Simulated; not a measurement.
# Mo4, r2SCAN: a self-consistent calculation at fixed positions

Program: an electronic-structure code (development build), plane waves with its own PAW datasets. The cell is a known structure type with other elements put in, then strained and with its atoms displaced. It was generated, and needn't be a real material.

## Input

Lengths are in Å, energies in eV and positions fractional. Keys for the starting density, mixing and convergence are left out.

```yaml
crystal:
  lattice:
    - [-0.016604, 3.082257, 3.064853]
    - [4.549134, -1.540319, 1.506711]
    - [1.517175, 1.52491, -1.52451]
  atoms:
    - { symbol: Mo, position: [0.022402, 0.017093, 0.990353] }
    - { symbol: Mo, position: [0.033341, 0.487807, 0.54416] }
    - { symbol: Mo, position: [0.496993, 0.258584, 0.280866] }
    - { symbol: Mo, position: [0.504744, 0.780397, 0.763434] }
kpoints:
  mp_grid: { grid: [4, 4, 7], shift: [0.5, 0.0, 0.0] }
magnetization:
  spin_polarized: false
scf:
  occupations: { method: fermi_dirac }
  lower_state_search: "off"
hamiltonian:
  pseudopotentials: { kind: paw }
  xc: r2scan
basis:
  ecutwfc: 500
```

## Result

- Free energy: -19869.2397 eV per cell, -4967.3099 eV per atom (its zero depends on the PAW datasets)
- Energy extrapolated to zero smearing: -19869.1869 eV per cell
- Valence electrons: 56
- k-points at the start of the run: 56
- Spin: not polarised

Electrons near each atom are the smooth valence density's integral over a sphere (radii in Å: Mo 1.40). The spheres may overlap, only waves up to 11 Å⁻¹ are summed, and the values aren't ionic charges.

| Atom | Electrons |
|---|---|
| Mo 1 | 13.26 |
| Mo 2 | 13.20 |
| Mo 3 | 13.26 |
| Mo 4 | 13.16 |

Long-wave Fourier components of the smooth valence density, as its integral over the cell times exp(-iG·r), in electrons:

| h k l | d, Å | Re | Im |
|---|---|---|---|
| 0 1 0 | 4.960 | 1.49 | -2.24 |
| 1 0 0 | 4.346 | -0.33 | -3.53 |
| 1 -1 0 | 3.285 | -0.41 | 2.04 |
| 1 1 0 | 3.254 | -1.75 | -0.77 |
| 0 0 1 | 2.598 | -0.49 | 2.32 |
| 0 1 1 | 2.481 | 0.30 | 1.70 |
| 0 2 0 | 2.480 | 0.27 | 2.61 |
| 1 0 1 | 2.232 | 0.94 | 2.00 |
| 1 0 -1 | 2.228 | 0.74 | -1.30 |
| 2 0 0 | 2.173 | 19.3 | -3.53 |
| 1 -2 0 | 2.163 | 19.1 | 0.94 |
| 1 -1 -1 | 2.158 | 19.4 | 2.00 |
| 0 1 -1 | 2.156 | 19.3 | 1.05 |
| 1 1 1 | 2.152 | 18.8 | -5.48 |

This state isn't known to be the ground state.
